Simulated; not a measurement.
# Se6P2Hg2, PBE: a self-consistent calculation at fixed positions

Program: an electronic-structure code (development build), plane waves with its own PAW datasets. The cell is a known structure type with other elements put in, at an estimated volume. It was generated, and needn't be a real material.

## Input

Lengths are in Å, energies in eV and positions fractional. Keys for the starting density, mixing and convergence are left out.

```yaml
crystal:
  lattice:
    - [6.609808, 0.0, 0.0]
    - [-3.224776, 5.78189, 0.0]
    - [-2.03739, -2.069466, 6.95161]
  atoms:
    - { symbol: Se, position: [0.0761, 0.3345, 0.1901] }
    - { symbol: Se, position: [0.9239, 0.6655, 0.8099] }
    - { symbol: Se, position: [0.2883, 0.2543, 0.7368] }
    - { symbol: Se, position: [0.7117, 0.7457, 0.2632] }
    - { symbol: Se, position: [0.5024, 0.1401, 0.2804] }
    - { symbol: Se, position: [0.4976, 0.8599, 0.7196] }
    - { symbol: P, position: [0.4546, 0.4375, 0.3312] }
    - { symbol: P, position: [0.5454, 0.5625, 0.6688] }
    - { symbol: Hg, position: [0.8822, 0.2511, 0.661] }
    - { symbol: Hg, position: [0.1178, 0.7489, 0.339] }
kpoints:
  mp_grid: { grid: [4, 3, 3], shift: [0.0, 0.5, 0.5] }
magnetization:
  spin_polarized: false
scf:
  occupations: { method: fermi_dirac }
  lower_state_search: "off"
hamiltonian:
  pseudopotentials: { kind: paw }
  xc: pbe
basis:
  ecutwfc: 420
```

## Result

- Free energy: -61953.7990 eV per cell, -6195.3799 eV per atom (its zero depends on the PAW datasets)
- Energy extrapolated to zero smearing: -61953.7988 eV per cell
- Valence electrons: 146
- k-points at the start of the run: 19
- Spin: not polarised

Electrons near each atom are the smooth valence density's integral over a sphere (radii in Å: Se 1.40, P 1.39, Hg 1.40). The spheres may overlap, only waves up to 11 Å⁻¹ are summed, and the values aren't ionic charges.

| Atom | Electrons |
|---|---|
| Se 1 | 15.08 |
| Se 2 | 15.08 |
| Se 3 | 15.09 |
| Se 4 | 15.09 |
| Se 5 | 15.07 |
| Se 6 | 15.07 |
| P 7 | 5.17 |
| P 8 | 5.17 |
| Hg 9 | 18.52 |
| Hg 10 | 18.52 |

Long-wave Fourier components of the smooth valence density, as the integral over the cell of the density times exp(-iG·r), in electrons:

| h k l | d, Å | Re | Im |
|---|---|---|---|
| 0 0 1 | 6.952 | -20.3 | 0.00 |
| 1 -1 0 | 5.674 | -8.30 | 0.00 |
| 0 1 0 | 5.542 | -4.01 | 0.00 |
| 1 0 0 | 5.358 | 8.56 | 0.00 |
| 1 0 -1 | 5.304 | 10.5 | 0.00 |
| 0 1 -1 | 5.100 | -15.8 | 0.00 |
| 1 -1 -1 | 4.633 | 19.3 | 0.00 |
| 1 -1 1 | 4.191 | -0.58 | 0.00 |
| 0 1 1 | 3.833 | 3.95 | 0.00 |
| 1 0 1 | 3.639 | -0.23 | 0.00 |
| 1 0 -2 | 3.589 | -1.25 | 0.00 |
| 0 0 2 | 3.476 | -76.7 | 0.00 |
| 0 1 -2 | 3.416 | 31.8 | 0.00 |
| 1 1 -1 | 3.340 | -33.3 | 0.00 |

This state isn't known to be the ground state.
